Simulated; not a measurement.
# HSnGaCa, PBE: a self-consistent calculation at fixed positions

Program: an electronic-structure code (development build), plane waves with its own PAW datasets. The cell matches entry 4124019 of the Crystallography Open Database, at 1.025 times its volume per atom.

## Input

Lengths are in Å, energies in eV and positions fractional. Keys for the starting density, mixing and convergence are left out.

```yaml
crystal:
  lattice:
    - [2.210618, 3.828898, 0.0]
    - [-2.210618, 3.828898, 0.0]
    - [0.0, 0.0, 5.008724]
  atoms:
    - { symbol: H, position: [0.6667, 0.6666, 0.964] }
    - { symbol: Sn, position: [0.3333, 0.3334, 0.4465] }
    - { symbol: Ga, position: [0.6667, 0.6666, 0.6164] }
    - { symbol: Ca, position: [0.0, 0.0, 0.0] }
kpoints:
  mp_grid: { grid: [5, 5, 4], shift: [0.0, 0.0, 0.5] }
magnetization:
  spin_polarized: false
scf:
  occupations: { method: fermi_dirac }
  lower_state_search: "off"
hamiltonian:
  pseudopotentials: { kind: paw }
  xc: pbe
basis:
  ecutwfc: 420
```

## Result

- Free energy: -11641.4105 eV per cell, -2910.3526 eV per atom (its zero depends on the PAW datasets)
- Energy extrapolated to zero smearing: -11641.4065 eV per cell
- Valence electrons: 38
- k-points at the start of the run: 30
- Spin: not polarised

Electrons near each atom are the smooth valence density's integral over a sphere (radii in Å: H 0.66, Sn 1.40, Ga 1.40, Ca 1.40). The spheres may overlap, only waves up to 11 Å⁻¹ are summed, and the values aren't ionic charges.

| Atom | Electrons |
|---|---|
| H 1 | 0.64 |
| Sn 2 | 12.36 |
| Ga 3 | 12.16 |
| Ca 4 | 8.37 |

Long-wave Fourier components of the smooth valence density, as its integral over the cell times exp(-iG·r), in electrons:

| h k l | d, Å | Re | Im |
|---|---|---|---|
| 0 0 1 | 5.009 | -10.4 | 3.95 |
| 0 1 0 | 3.829 | -3.85 | 1.01 |
| 1 0 0 | 3.829 | -3.84 | 1.01 |
| 1 1 0 | 3.829 | -3.84 | -1.01 |
| 0 1 1 | 3.042 | 4.77 | -0.31 |
| 0 1 -1 | 3.042 | 20.4 | 3.18 |
| 1 0 1 | 3.042 | 4.76 | -0.31 |
| 1 0 -1 | 3.042 | 20.4 | 3.18 |
| 1 1 1 | 3.042 | 20.4 | -3.18 |
| 1 1 -1 | 3.042 | 4.76 | 0.31 |
| 0 0 2 | 2.504 | 11.5 | -3.63 |
| 1 -1 0 | 2.211 | 18.0 | 0.00 |
| 1 2 0 | 2.211 | 18.0 | 0.00 |
| 2 1 0 | 2.211 | 18.0 | 0.00 |

This state isn't known to be the ground state.
